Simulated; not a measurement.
# Sn2Rb4Au7, BLYP: a self-consistent calculation at fixed positions

Program: an electronic-structure code (development build), plane waves with its own PAW datasets. The cell is strained, with displaced atoms. It was generated, and needn't be a real material.

## Input

Lengths are in Å, energies in eV and positions fractional. Keys for the starting density, mixing and convergence are left out.

```yaml
crystal:
  lattice:
    - [6.969564, -0.0214, -0.002964]
    - [-3.503315, 6.056707, 0.014449]
    - [-3.495186, 2.047383, 9.907668]
  atoms:
    - { symbol: Sn, position: [0.454945, 0.565569, 0.334512] }
    - { symbol: Sn, position: [0.541029, 0.446061, 0.658129] }
    - { symbol: Rb, position: [0.818868, 0.201383, 0.449768] }
    - { symbol: Rb, position: [0.172736, 0.827232, 0.564345] }
    - { symbol: Au, position: [0.971688, 0.975132, 0.005587] }
    - { symbol: Au, position: [0.784508, 0.204813, 0.764969] }
    - { symbol: Au, position: [0.784711, 0.819998, 0.768401] }
    - { symbol: Au, position: [0.199639, 0.208422, 0.77032] }
    - { symbol: Au, position: [0.218636, 0.782108, 0.227763] }
    - { symbol: Au, position: [0.80738, 0.793787, 0.230588] }
    - { symbol: Au, position: [0.227752, 0.199997, 0.229262] }
    - { symbol: Rb, position: [0.69261, 0.300346, 0.063784] }
    - { symbol: Rb, position: [0.316045, 0.701595, 0.946322] }
kpoints:
  mp_grid: { grid: [3, 3, 2], shift: [0.0, 0.0, 0.0] }
magnetization:
  spin_polarized: false
scf:
  occupations: { method: gaussian, width: 0.0369 }
  lower_state_search: "off"
hamiltonian:
  pseudopotentials: { kind: paw }
  xc: blyp
basis:
  ecutwfc: 420
```

## Result

- Free energy: -117438.1192 eV per cell, -9033.7015 eV per atom (its zero depends on the PAW datasets)
- Energy extrapolated to zero smearing: -117438.1160 eV per cell
- Valence electrons: 197
- k-points at the start of the run: 10
- Spin: not polarised

Electrons near each atom are the smooth valence density's integral over a sphere (radii in Å: Sn 1.40, Rb 1.40, Au 1.40). The spheres may overlap, only waves up to 11 Å⁻¹ are summed, and the values aren't ionic charges.

| Atom | Electrons |
|---|---|
| Sn 1 | 12.42 |
| Sn 2 | 12.34 |
| Rb 3 | 7.44 |
| Rb 4 | 7.44 |
| Au 5 | 17.85 |
| Au 6 | 17.86 |
| Au 7 | 17.88 |
| Au 8 | 17.88 |
| Au 9 | 17.87 |
| Au 10 | 17.90 |
| Au 11 | 17.83 |
| Rb 12 | 7.44 |
| Rb 13 | 7.44 |

Long-wave Fourier components of the smooth valence density, as its integral over the cell times exp(-iG·r), in electrons:

| h k l | d, Å | Re | Im |
|---|---|---|---|
| 0 0 1 | 9.902 | 17.4 | -0.64 |
| 1 -1 -1 | 5.936 | 20.3 | 0.38 |
| 0 1 0 | 5.920 | 24.4 | 2.44 |
| 1 0 0 | 5.904 | 18.1 | 2.44 |
| 0 1 1 | 5.608 | 53.5 | 6.69 |
| 1 -1 0 | 5.601 | 51.2 | 2.22 |
| 1 0 -1 | 5.578 | 50.0 | 0.50 |
| 0 0 2 | 4.951 | -67.2 | -4.72 |
| 1 -1 -2 | 4.699 | -9.53 | -1.52 |
| 1 0 1 | 4.681 | -8.74 | 2.25 |
| 0 1 -1 | 4.679 | -8.37 | 0.24 |
| 0 1 2 | 4.247 | -1.30 | 0.97 |
| 1 -1 1 | 4.234 | -0.57 | 1.60 |
| 1 0 -2 | 4.226 | 4.82 | 4.48 |

This state isn't known to be the ground state.
